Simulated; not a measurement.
# PbTiO3, r2SCAN0: a self-consistent calculation at fixed positions

Program: an electronic-structure code (development build), plane waves with its own PAW datasets. The cell matches entry 2107530 of the Crystallography Open Database, at 1.034 times its volume per atom.

## Input

Lengths are in Å, energies in eV and positions fractional. Keys for the starting density, mixing and convergence are left out.

```yaml
crystal:
  lattice:
    - [4.00889892, 0.0, 0.0]
    - [0.0, 4.00889892, 0.0]
    - [0.0, 0.0, 4.00889892]
  atoms:
    - { symbol: Pb, position: [0.0, 0.0, 0.0], spin: 0.0 }
    - { symbol: Ti, position: [0.5, 0.5, 0.5], spin: 1.0 }
    - { symbol: O, position: [0.0, 0.5, 0.5], spin: 0.0 }
    - { symbol: O, position: [0.5, 0.0, 0.5], spin: 0.0 }
    - { symbol: O, position: [0.5, 0.5, 0.0], spin: 0.0 }
kpoints:
  mp_grid: { grid: [3, 3, 3], shift: [0, 0, 0] }
magnetization:
  spin_polarized: true
scf:
  occupations: { method: fermi_dirac }
hamiltonian:
  pseudopotentials: { kind: paw }
  xc: r2scan0
basis:
  ecutwfc: 500
```

## Result

The hybrid ran on the mesh above. Its free energy and density were then corrected to a 5×5×5 mesh, by adding the change that an r2SCAN run showed between the two meshes.

- Free energy: -16130.2296 eV per cell, -3226.0459 eV per atom (its zero depends on the PAW datasets)
- Valence electrons: 44
- k-points at the start of the run: 4
- Spin: collinear, with every site's spin moment under 0.01 μB

Electrons near each atom are the smooth valence density's integral over a sphere (radii in Å: Pb 1.40, Ti 1.40, O 0.95). The spheres may overlap, only waves up to 11 Å⁻¹ are summed, and the values aren't ionic charges.

| Atom | Electrons |
|---|---|
| Pb 1 | 11.71 |
| Ti 2 | 11.47 |
| O 3 | 5.73 |
| O 4 | 5.73 |
| O 5 | 5.73 |

Long-wave Fourier components of the smooth valence density, as its integral over the cell times exp(-iG·r), in electrons:

| h k l | d, Å | Re | Im |
|---|---|---|---|
| 0 0 1 | 4.009 | -4.31 | 0.00 |
| 0 1 0 | 4.009 | -4.31 | 0.00 |
| 1 0 0 | 4.009 | -4.31 | 0.00 |
| 0 1 1 | 2.835 | 9.35 | 0.00 |
| 0 1 -1 | 2.835 | 9.35 | 0.00 |
| 1 0 1 | 2.835 | 9.35 | 0.00 |
| 1 0 -1 | 2.835 | 9.35 | 0.00 |
| 1 1 0 | 2.835 | 9.35 | 0.00 |
| 1 -1 0 | 2.835 | 9.35 | 0.00 |
| 1 1 1 | 2.314 | 10.9 | 0.00 |
| 1 1 -1 | 2.314 | 10.9 | 0.00 |
| 1 -1 1 | 2.314 | 10.9 | 0.00 |
| 1 -1 -1 | 2.314 | 10.9 | 0.00 |
| 0 0 2 | 2.004 | 18.2 | 0.00 |

This state isn't known to be the ground state. A hybrid can settle in a wrong state on a partly filled d or f shell, so these values are doubtful.
